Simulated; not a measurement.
# I2Na2O4F4Ir3Hf, PBE: a self-consistent calculation at fixed positions

Program: an electronic-structure code (development build), plane waves with its own PAW datasets. The cell is a stack of two films. It was generated, and needn't be a real material.

## Input

Lengths are in Å, energies in eV and positions fractional. Keys for the starting density, mixing and convergence are left out.

```yaml
crystal:
  lattice:
    - [4.569173, 0.030564, -0.017432]
    - [-0.16055, -5.424395, -0.007662]
    - [-0.04238, 0.016749, 11.175797]
  atoms:
    - { symbol: I, position: [0.072336, 0.95897, 0.070199] }
    - { symbol: I, position: [0.163688, 0.875453, 0.4288] }
    - { symbol: Na, position: [0.611812, 0.436544, 0.249348] }
    - { symbol: Na, position: [0.60762, 0.428586, 0.606163] }
    - { symbol: O, position: [0.924683, 0.113498, 0.209236] }
    - { symbol: O, position: [0.313175, 0.740986, 0.569023] }
    - { symbol: O, position: [0.309299, 0.734977, 0.299141] }
    - { symbol: O, position: [0.918506, 0.107558, 0.654459] }
    - { symbol: F, position: [0.796854, 0.667313, 0.072198] }
    - { symbol: F, position: [0.433795, 0.167545, 0.420333] }
    - { symbol: F, position: [0.875561, 0.580092, 0.431021] }
    - { symbol: F, position: [0.376906, 0.245352, 0.067479] }
    - { symbol: Ir, position: [0.596162, 0.204117, 0.909641] }
    - { symbol: Ir, position: [0.099073, 0.976956, 0.793146] }
    - { symbol: Ir, position: [0.08625, 0.453318, 0.788742] }
    - { symbol: Hf, position: [0.572313, 0.715512, 0.909608] }
kpoints:
  mp_grid: { grid: [4, 4, 2], shift: [0.5, 0.0, 0.0] }
magnetization:
  spin_polarized: false
scf:
  occupations: { method: fermi_dirac }
  lower_state_search: "off"
hamiltonian:
  pseudopotentials: { kind: paw }
  xc: pbe
basis:
  ecutwfc: 420
```

## Result

- Free energy: -75018.2262 eV per cell, -4688.6391 eV per atom (its zero depends on the PAW datasets)
- Energy extrapolated to zero smearing: -75018.0970 eV per cell
- Valence electrons: 181
- k-points at the start of the run: 16
- Spin: not polarised

Electrons near each atom are the smooth valence density's integral over a sphere (radii in Å: I 1.40, Na 1.40, O 0.95, F 0.96, Ir 1.40, Hf 1.40). The spheres may overlap, only waves up to 11 Å⁻¹ are summed, and the values aren't ionic charges.

| Atom | Electrons |
|---|---|
| I 1 | 15.38 |
| I 2 | 15.79 |
| Na 3 | 8.30 |
| Na 4 | 8.34 |
| O 5 | 5.61 |
| O 6 | 5.64 |
| O 7 | 5.75 |
| O 8 | 5.52 |
| F 9 | 6.78 |
| F 10 | 6.72 |
| F 11 | 6.71 |
| F 12 | 6.74 |
| Ir 13 | 15.87 |
| Ir 14 | 15.98 |
| Ir 15 | 15.71 |
| Hf 16 | 23.94 |

Long-wave Fourier components of the smooth valence density, as its integral over the cell times exp(-iG·r), in electrons:

| h k l | d, Å | Re | Im |
|---|---|---|---|
| 0 0 1 | 11.175 | 27.5 | 20.6 |
| 0 0 2 | 5.588 | 10.3 | 31.7 |
| 0 1 0 | 5.423 | 10.6 | 13.5 |
| 0 1 -1 | 4.885 | 4.61 | 4.23 |
| 0 1 1 | 4.873 | 10.0 | -5.60 |
| 1 0 0 | 4.566 | 0.10 | -6.00 |
| 1 0 -1 | 4.238 | -9.25 | 14.1 |
| 1 0 1 | 4.216 | -11.6 | 17.2 |
| 0 1 -2 | 3.898 | 24.8 | 16.5 |
| 0 1 2 | 3.886 | -6.05 | 14.6 |
| 0 0 3 | 3.725 | -12.8 | -4.62 |
| 1 -1 0 | 3.557 | 15.9 | -29.0 |
| 1 0 -2 | 3.549 | -23.8 | 22.4 |
| 1 0 2 | 3.522 | -16.9 | -13.0 |

This state isn't known to be the ground state.
